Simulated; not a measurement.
# O2TbCdF2, r2SCAN +U: a self-consistent calculation at fixed positions

Program: an electronic-structure code (development build), plane waves with its own PAW datasets. The cell is a stack of two films. It was generated, and needn't be a real material.

## Input

Lengths are in Å, energies in eV and positions fractional. Keys for the starting density, mixing and convergence are left out.

```yaml
crystal:
  lattice:
    - [3.708853, -0.009362, 0.005003]
    - [1.862534, -3.20015, 0.006184]
    - [0.009015, -0.007661, 6.652374]
  atoms:
    - { symbol: O, position: [0.629622, 0.484137, 0.32397] }
    - { symbol: O, position: [0.960272, 0.856874, 0.103929] }
    - { symbol: Tb, position: [0.302811, 0.195726, 0.21142] }
    - { symbol: Cd, position: [0.47379, 0.091028, 0.588517] }
    - { symbol: F, position: [0.79497, 0.458341, 0.693461] }
    - { symbol: F, position: [0.493438, 0.15459, 0.920448] }
kpoints:
  mp_grid: { grid: [6, 6, 3], shift: [0.0, 0.0, 0.0] }
magnetization:
  spin_polarized: true
scf:
  occupations: { method: tetrahedron }
hamiltonian:
  pseudopotentials: { kind: paw }
  xc: r2scan
  hubbard:
    projectors: all-electron-ortho-atomic
    sites: [{ species: Tb, l: f, u_eff: 6.12 }]
basis:
  ecutwfc: 500
```

## Result

- Free energy: -20982.3586 eV per cell, -3497.0598 eV per atom (its zero depends on the PAW datasets)
- Valence electrons: 65
- k-points at the start of the run: 56
- Spin: collinear
- Total spin moment of the cell: about 5.0 μB

Electrons near each atom are the smooth valence density's integral over a sphere (radii in Å: O 0.95, Tb 1.40, Cd 1.40, F 0.96). The spheres may overlap, only waves up to 11 Å⁻¹ are summed, and the values aren't ionic charges. The spin moments are the program's own, from other spheres that don't overlap.

| Atom | Electrons | Spin moment, μB |
|---|---|---|
| O 1 | 5.71 | -0.10 |
| O 2 | 5.59 | -0.68 |
| Tb 3 | 17.22 | 5.83 |
| Cd 4 | 18.65 | 0.00 |
| F 5 | 6.72 | 0.00 |
| F 6 | 6.76 | -0.17 |

Eigenvalues of the Hubbard occupation matrices (spin up; spin down):

- Tb 3 4f: 0.99 1.00 1.00 1.00 1.00 1.00 1.00; 0.01 0.01 0.01 0.01 0.01 0.03 0.98

Long-wave Fourier components of the smooth valence density, as its integral over the cell times exp(-iG·r), in electrons:

| h k l | d, Å | Re | Im |
|---|---|---|---|
| 0 0 1 | 6.652 | -5.74 | -5.75 |
| 0 0 2 | 3.326 | -7.56 | -18.0 |
| 1 1 0 | 3.215 | -23.0 | 5.36 |
| 1 0 0 | 3.201 | -20.6 | -3.92 |
| 0 1 0 | 3.195 | 11.6 | -22.0 |
| 1 1 1 | 2.898 | 4.75 | 4.53 |
| 1 1 -1 | 2.891 | 4.73 | 6.86 |
| 1 0 1 | 2.886 | -0.67 | -7.65 |
| 0 1 1 | 2.883 | -1.30 | 4.03 |
| 1 0 -1 | 2.883 | 20.0 | 0.89 |
| 0 1 -1 | 2.878 | 1.52 | 2.11 |
| 1 1 2 | 2.316 | 3.76 | 21.5 |
| 1 0 2 | 2.308 | -7.02 | 2.75 |
| 1 1 -2 | 2.308 | -1.86 | -2.03 |

This state isn't known to be the ground state. An open f shell has many self-consistent states, and a run often ends in a higher one.
